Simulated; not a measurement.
# Bi2As2O8, r2SCAN: a self-consistent calculation at fixed positions

Program: an electronic-structure code (development build), plane waves with its own PAW datasets. The cell is a known structure type with other elements put in, then strained and with its atoms displaced. It was generated, and needn't be a real material.

## Input

Lengths are in Å, energies in eV and positions fractional. Keys for the starting density, mixing and convergence are left out.

```yaml
crystal:
  lattice:
    - [-0.071236, 4.869662, -0.029262]
    - [5.300636, -0.079609, 0.261558]
    - [-1.85657, 2.492799, -5.781812]
  atoms:
    - { symbol: Bi, position: [0.751362, 0.757637, 0.509181] }
    - { symbol: Bi, position: [0.233664, 0.247403, 0.505758] }
    - { symbol: As, position: [0.982762, 0.997012, 0.999201] }
    - { symbol: As, position: [0.50057, 0.494773, 0.998258] }
    - { symbol: O, position: [0.005353, 0.971232, 0.698338] }
    - { symbol: O, position: [0.174803, 0.549245, 0.328414] }
    - { symbol: O, position: [0.016008, 0.029554, 0.300931] }
    - { symbol: O, position: [0.815686, 0.460434, 0.683459] }
    - { symbol: O, position: [0.349053, 0.18505, 0.875828] }
    - { symbol: O, position: [0.7293, 0.303087, 0.119357] }
    - { symbol: O, position: [0.639926, 0.8308, 0.133038] }
    - { symbol: O, position: [0.273196, 0.671858, 0.878679] }
kpoints:
  mp_grid: { grid: [4, 4, 3], shift: [0.0, 0.0, 0.0] }
magnetization:
  spin_polarized: false
scf:
  occupations: { method: fermi_dirac, width: 0.0288 }
  lower_state_search: "off"
hamiltonian:
  pseudopotentials: { kind: paw }
  xc: r2scan
basis:
  ecutwfc: 500
```

## Result

- Free energy: -39092.2570 eV per cell, -3257.6881 eV per atom (its zero depends on the PAW datasets)
- Energy extrapolated to zero smearing: -39092.2570 eV per cell
- Valence electrons: 108
- k-points at the start of the run: 26
- Spin: not polarised

Electrons near each atom are the smooth valence density's integral over a sphere (radii in Å: Bi 1.40, As 1.40, O 0.95). The spheres may overlap, only waves up to 11 Å⁻¹ are summed, and the values aren't ionic charges.

| Atom | Electrons |
|---|---|
| Bi 1 | 12.77 |
| Bi 2 | 12.87 |
| As 3 | 15.01 |
| As 4 | 14.68 |
| O 5 | 5.78 |
| O 6 | 5.72 |
| O 7 | 5.75 |
| O 8 | 5.75 |
| O 9 | 5.70 |
| O 10 | 5.71 |
| O 11 | 5.69 |
| O 12 | 5.64 |

Long-wave Fourier components of the smooth valence density, as its integral over the cell times exp(-iG·r), in electrons:

| h k l | d, Å | Re | Im |
|---|---|---|---|
| 0 0 1 | 5.670 | 9.11 | 1.30 |
| 0 1 0 | 4.975 | 1.41 | -0.50 |
| 0 1 -1 | 4.619 | -0.13 | 0.27 |
| 1 0 1 | 4.489 | -7.97 | 1.52 |
| 1 0 0 | 4.457 | 8.22 | 0.52 |
| 1 -1 1 | 3.635 | 10.6 | 2.08 |
| 1 1 0 | 3.526 | 10.9 | 1.27 |
| 0 1 1 | 3.225 | 1.32 | -2.02 |
| 1 -1 0 | 3.146 | 35.4 | 1.62 |
| 1 1 1 | 3.095 | 37.0 | 2.09 |
| 1 0 2 | 3.000 | 14.1 | 1.08 |
| 1 -1 2 | 2.981 | 27.9 | 1.46 |
| 1 0 -1 | 2.971 | -13.3 | 1.23 |
| 0 1 -2 | 2.942 | -0.88 | 0.83 |

This state isn't known to be the ground state.
